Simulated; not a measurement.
# Ir2KIn9, PBE: a self-consistent calculation at fixed positions

Program: an electronic-structure code (development build), plane waves with its own PAW datasets. The cell is a known structure type with other elements put in, then strained and with its atoms displaced. It was generated, and needn't be a real material.

## Input

Lengths are in Å, energies in eV and positions fractional. Keys for the starting density, mixing and convergence are left out.

```yaml
crystal:
  lattice:
    - [4.258794, 7.348137, -0.169516]
    - [-4.415904, 7.438845, -0.052801]
    - [-0.056278, -0.06189, 4.209969]
  atoms:
    - { symbol: Ir, position: [0.677113, 0.677615, 0.964519] }
    - { symbol: Ir, position: [0.329858, 0.335649, 0.944548] }
    - { symbol: K, position: [0.039032, 3.4e-05, 0.990374] }
    - { symbol: In, position: [0.42415, 0.783764, 0.523306] }
    - { symbol: In, position: [0.189956, 0.225456, 0.476939] }
    - { symbol: In, position: [0.815871, 0.407952, 0.578211] }
    - { symbol: In, position: [0.574118, 0.218442, 0.442245] }
    - { symbol: In, position: [0.796572, 0.798723, 0.549292] }
    - { symbol: In, position: [0.186248, 0.56237, 0.547795] }
    - { symbol: In, position: [0.011348, 0.447166, 0.972359] }
    - { symbol: In, position: [0.480671, 0.496875, 0.998144] }
    - { symbol: In, position: [0.461213, 0.029597, 0.016436] }
kpoints:
  mp_grid: { grid: [3, 3, 4], shift: [0.5, 0.5, 0.0] }
magnetization:
  spin_polarized: false
scf:
  occupations: { method: fermi_dirac }
  lower_state_search: "off"
hamiltonian:
  pseudopotentials: { kind: paw }
  xc: pbe
basis:
  ecutwfc: 420
```

## Result

- Free energy: -75785.1870 eV per cell, -6315.4323 eV per atom (its zero depends on the PAW datasets)
- Energy extrapolated to zero smearing: -75785.1484 eV per cell
- Valence electrons: 160
- k-points at the start of the run: 19
- Spin: not polarised

Electrons near each atom are the smooth valence density's integral over a sphere (radii in Å: Ir 1.40, K 1.40, In 1.40). The spheres may overlap, only waves up to 11 Å⁻¹ are summed, and the values aren't ionic charges.

| Atom | Electrons |
|---|---|
| Ir 1 | 16.20 |
| Ir 2 | 16.77 |
| K 3 | 7.85 |
| In 4 | 11.55 |
| In 5 | 11.77 |
| In 6 | 11.70 |
| In 7 | 11.59 |
| In 8 | 11.56 |
| In 9 | 11.77 |
| In 10 | 12.09 |
| In 11 | 11.82 |
| In 12 | 11.84 |

Long-wave Fourier components of the smooth valence density, as its integral over the cell times exp(-iG·r), in electrons:

| h k l | d, Å | Re | Im |
|---|---|---|---|
| 0 1 0 | 7.551 | -28.7 | -7.93 |
| 1 0 0 | 7.409 | -21.8 | -6.50 |
| 1 1 0 | 7.390 | -32.8 | -2.01 |
| 1 -1 0 | 4.335 | 16.3 | 3.31 |
| 1 2 0 | 4.324 | 16.4 | 0.27 |
| 2 1 0 | 4.244 | 11.8 | -5.41 |
| 0 0 1 | 4.207 | 4.78 | 15.3 |
| 0 2 0 | 3.775 | -5.29 | 8.27 |
| 1 0 -1 | 3.721 | -8.49 | -7.83 |
| 1 1 -1 | 3.705 | -9.41 | 1.75 |
| 2 0 0 | 3.704 | 1.06 | 1.94 |
| 2 2 0 | 3.695 | -3.70 | 2.71 |
| 0 1 1 | 3.688 | -11.9 | -13.6 |
| 0 1 -1 | 3.662 | -1.09 | 8.36 |

This state isn't known to be the ground state.
